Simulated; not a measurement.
# IrSb, a composed functional: a self-consistent calculation at fixed positions

Program: an electronic-structure code (development build), plane waves with its own PAW datasets. The cell is a known structure type with other elements put in, at an estimated volume. It was generated, and needn't be a real material.

## Input

Lengths are in Å, energies in eV and positions fractional. Keys for the starting density, mixing and convergence are left out.

```yaml
crystal:
  lattice:
    - [3.278112, 0.0, 0.0]
    - [0.0, 3.278112, 0.0]
    - [0.0, 0.0, 3.278112]
  atoms:
    - { symbol: Ir, position: [0.5, 0.5, 0.5] }
    - { symbol: Sb, position: [0.0, 0.0, 0.0] }
kpoints:
  mp_grid: { grid: [6, 6, 6], shift: [0.0, 0.0, 0.0] }
magnetization:
  spin_polarized: false
scf:
  occupations: { method: fermi_dirac, width: 0.0362 }
  lower_state_search: "off"
hamiltonian:
  pseudopotentials: { kind: paw }
  xc: { exchange: r2scan, correlation: pbesol }
basis:
  ecutwfc: 500
```

## Result

- Free energy: -18469.4382 eV per cell, -9234.7191 eV per atom (its zero depends on the PAW datasets)
- Energy extrapolated to zero smearing: -18469.4335 eV per cell
- Valence electrons: 32
- k-points at the start of the run: 20
- Spin: not polarised

Electrons near each atom are the smooth valence density's integral over a sphere (radii in Å: Ir 1.40, Sb 1.40). The spheres may overlap, only waves up to 11 Å⁻¹ are summed, and the values aren't ionic charges.

| Atom | Electrons |
|---|---|
| Ir 1 | 16.06 |
| Sb 2 | 13.23 |

Long-wave Fourier components of the smooth valence density, as the integral over the cell of the density times exp(-iG·r), in electrons:

| h k l | d, Å | Re | Im |
|---|---|---|---|
| 0 0 1 | 3.278 | -1.41 | 0.00 |
| 0 1 0 | 3.278 | -1.41 | 0.00 |
| 1 0 0 | 3.278 | -1.41 | 0.00 |
| 0 1 1 | 2.318 | 14.2 | 0.00 |
| 0 1 -1 | 2.318 | 14.2 | 0.00 |
| 1 0 1 | 2.318 | 14.2 | 0.00 |
| 1 0 -1 | 2.318 | 14.2 | 0.00 |
| 1 1 0 | 2.318 | 14.2 | 0.00 |
| 1 -1 0 | 2.318 | 14.2 | 0.00 |
| 1 1 1 | 1.893 | 0.38 | 0.00 |
| 1 1 -1 | 1.893 | 0.38 | 0.00 |
| 1 -1 1 | 1.893 | 0.38 | 0.00 |
| 1 -1 -1 | 1.893 | 0.38 | 0.00 |
| 0 0 2 | 1.639 | 8.20 | 0.00 |

This state isn't known to be the ground state.
